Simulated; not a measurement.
# Na2Ge2Re2, a composed functional: a self-consistent calculation at fixed positions

Program: an electronic-structure code (development build), plane waves with its own PAW datasets. The cell is a known structure type with other elements put in, at an estimated volume. It was generated, and needn't be a real material.

## Input

Lengths are in Å, energies in eV and positions fractional. Keys for the starting density, mixing and convergence are left out.

```yaml
crystal:
  lattice:
    - [4.134279, 0.0, 0.0]
    - [0.0, 4.134279, 0.0]
    - [0.0, 0.0, 7.373989]
  atoms:
    - { symbol: Na, position: [0.25, 0.25, 0.618] }
    - { symbol: Na, position: [0.75, 0.75, 0.382] }
    - { symbol: Ge, position: [0.25, 0.25, 0.217] }
    - { symbol: Ge, position: [0.75, 0.75, 0.783] }
    - { symbol: Re, position: [0.75, 0.25, 0.0] }
    - { symbol: Re, position: [0.25, 0.75, 0.0] }
kpoints:
  mp_grid: { grid: [4, 4, 3], shift: [0.5, 0.5, 0.5] }
magnetization:
  spin_polarized: false
scf:
  occupations: { method: fermi_dirac, width: 0.1107 }
  lower_state_search: "off"
hamiltonian:
  pseudopotentials: { kind: paw }
  xc: { exchange: { rpbe: 0.2, rpw86: 0.8 }, correlation: pbe }
basis:
  ecutwfc: 420
```

## Result

- Free energy: -33490.0038 eV per cell, -5581.6673 eV per atom (its zero depends on the PAW datasets)
- Energy extrapolated to zero smearing: -33489.8823 eV per cell
- Valence electrons: 76
- k-points at the start of the run: 6
- Spin: not polarised

Electrons near each atom are the smooth valence density's integral over a sphere (radii in Å: Na 1.40, Ge 1.40, Re 1.40). The spheres may overlap, only waves up to 11 Å⁻¹ are summed, and the values aren't ionic charges.

| Atom | Electrons |
|---|---|
| Na 1 | 8.30 |
| Na 2 | 8.30 |
| Ge 3 | 13.20 |
| Ge 4 | 13.20 |
| Re 5 | 13.55 |
| Re 6 | 13.55 |

Long-wave Fourier components of the smooth valence density, as its integral over the cell times exp(-iG·r), in electrons:

| h k l | d, Å | Re | Im |
|---|---|---|---|
| 0 0 1 | 7.374 | 19.9 | 0.00 |
| 0 0 2 | 3.687 | 1.12 | 0.00 |
| 0 1 1 | 3.606 | -11.3 | 0.00 |
| 0 1 -1 | 3.606 | 11.3 | 0.00 |
| 1 0 1 | 3.606 | -11.3 | 0.00 |
| 1 0 -1 | 3.606 | 11.3 | 0.00 |
| 1 1 0 | 2.923 | -16.4 | 0.00 |
| 1 -1 0 | 2.923 | 16.4 | 0.00 |
| 0 1 2 | 2.752 | -20.1 | 0.00 |
| 0 1 -2 | 2.752 | 20.1 | 0.00 |
| 1 0 2 | 2.752 | -20.1 | 0.00 |
| 1 0 -2 | 2.752 | 20.1 | 0.00 |
| 1 1 1 | 2.718 | 20.3 | 0.00 |
| 1 1 -1 | 2.718 | 20.3 | 0.00 |

This state isn't known to be the ground state.
